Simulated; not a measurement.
# O6W2, PBE +U with spin-orbit coupling: a self-consistent calculation at fixed positions

Program: an electronic-structure code (development build), plane waves with its own PAW datasets. The cell is strained, with displaced atoms. It was generated, and needn't be a real material.

## Input

Lengths are in Å, energies in eV and positions fractional. Keys for the starting density, mixing and convergence are left out.

```yaml
crystal:
  lattice:
    - [5.47612454, -0.00834353, 0.09419519]
    - [-0.00834353, 5.71479828, 0.01396309]
    - [0.06346905, 0.00940838, 3.91572908]
  atoms:
    - { symbol: O, position: [0.26156621, 0.25293141, 0.45602164] }
    - { symbol: O, position: [0.74250389, 0.74666547, 0.52380136] }
    - { symbol: W, position: [0.25127351, 0.24848364, 0.92007501], spin: 1, spin_axis: [0.01621, 0.0024, 0.99987] }
    - { symbol: W, position: [0.74669057, 0.75221068, 0.08342997], spin: 1, spin_axis: [0.01621, 0.0024, 0.99987] }
    - { symbol: O, position: [0.00025053, 0.9849768, 0.98616478] }
    - { symbol: O, position: [0.49542319, 0.01509979, 0.99629131] }
    - { symbol: O, position: [0.50811251, 0.50137336, 0.00813543] }
    - { symbol: O, position: [0.00041001, 0.51303216, 0.99931187] }
kpoints:
  mp_grid: { grid: [4, 3, 5], shift: [0.0, 0.5, 0.5] }
magnetization:
  noncollinear: true
  spin_orbit: true
scf:
  occupations: { method: gaussian, width: 0.129 }
hamiltonian:
  pseudopotentials: { kind: paw_fr }
  xc: pbe
  hubbard:
    projectors: all-electron-ortho-atomic
    sites: [{ species: W, l: d, u: 1.49, j: 0.64 }]
basis:
  ecutwfc: 420
```

## Result

- Free energy: -24222.7159 eV per cell, -3027.8395 eV per atom (its zero depends on the PAW datasets)
- Energy extrapolated to zero smearing: -24222.7159 eV per cell
- Valence electrons: 64
- k-points at the start of the run: 60
- Spin: spinor wavefunctions, with every site's spin moment under 0.01 μB

Electrons near each atom are the smooth valence density's integral over a sphere (radii in Å: O 0.95, W 1.40). The spheres may overlap, only waves up to 11 Å⁻¹ are summed, and the values aren't ionic charges.

| Atom | Electrons |
|---|---|
| O 1 | 5.75 |
| O 2 | 5.82 |
| W 3 | 12.82 |
| W 4 | 13.19 |
| O 5 | 5.68 |
| O 6 | 5.68 |
| O 7 | 5.67 |
| O 8 | 5.66 |

Eigenvalues of the Hubbard occupation matrices (spin and orbital together):

- W 3 5d: 0.34 0.34 0.35 0.35 0.36 0.36 0.39 0.39 0.39 0.39
- W 4 5d: 0.34 0.34 0.35 0.35 0.37 0.37 0.39 0.39 0.40 0.40

Long-wave Fourier components of the smooth valence density, as its integral over the cell times exp(-iG·r), in electrons:

| h k l | d, Å | Re | Im |
|---|---|---|---|
| 0 1 0 | 5.715 | -0.02 | 0.51 |
| 1 0 0 | 5.474 | -0.95 | 0.11 |
| 1 -1 0 | 3.959 | 28.1 | -1.78 |
| 1 1 0 | 3.947 | -28.0 | 0.99 |
| 0 0 1 | 3.914 | 25.9 | -0.49 |
| 0 1 1 | 3.237 | 5.84 | 0.97 |
| 1 0 1 | 3.235 | 5.95 | 0.54 |
| 0 1 -1 | 3.222 | -5.23 | -0.51 |
| 1 0 -1 | 3.135 | -5.07 | -0.74 |
| 0 2 0 | 2.857 | -4.85 | -0.80 |
| 1 1 1 | 2.818 | -3.02 | 1.34 |
| 1 -1 1 | 2.813 | 3.18 | -1.94 |
| 1 -1 -1 | 2.755 | 2.79 | -0.62 |
| 1 1 -1 | 2.742 | -2.99 | -0.05 |

This state isn't known to be the ground state.
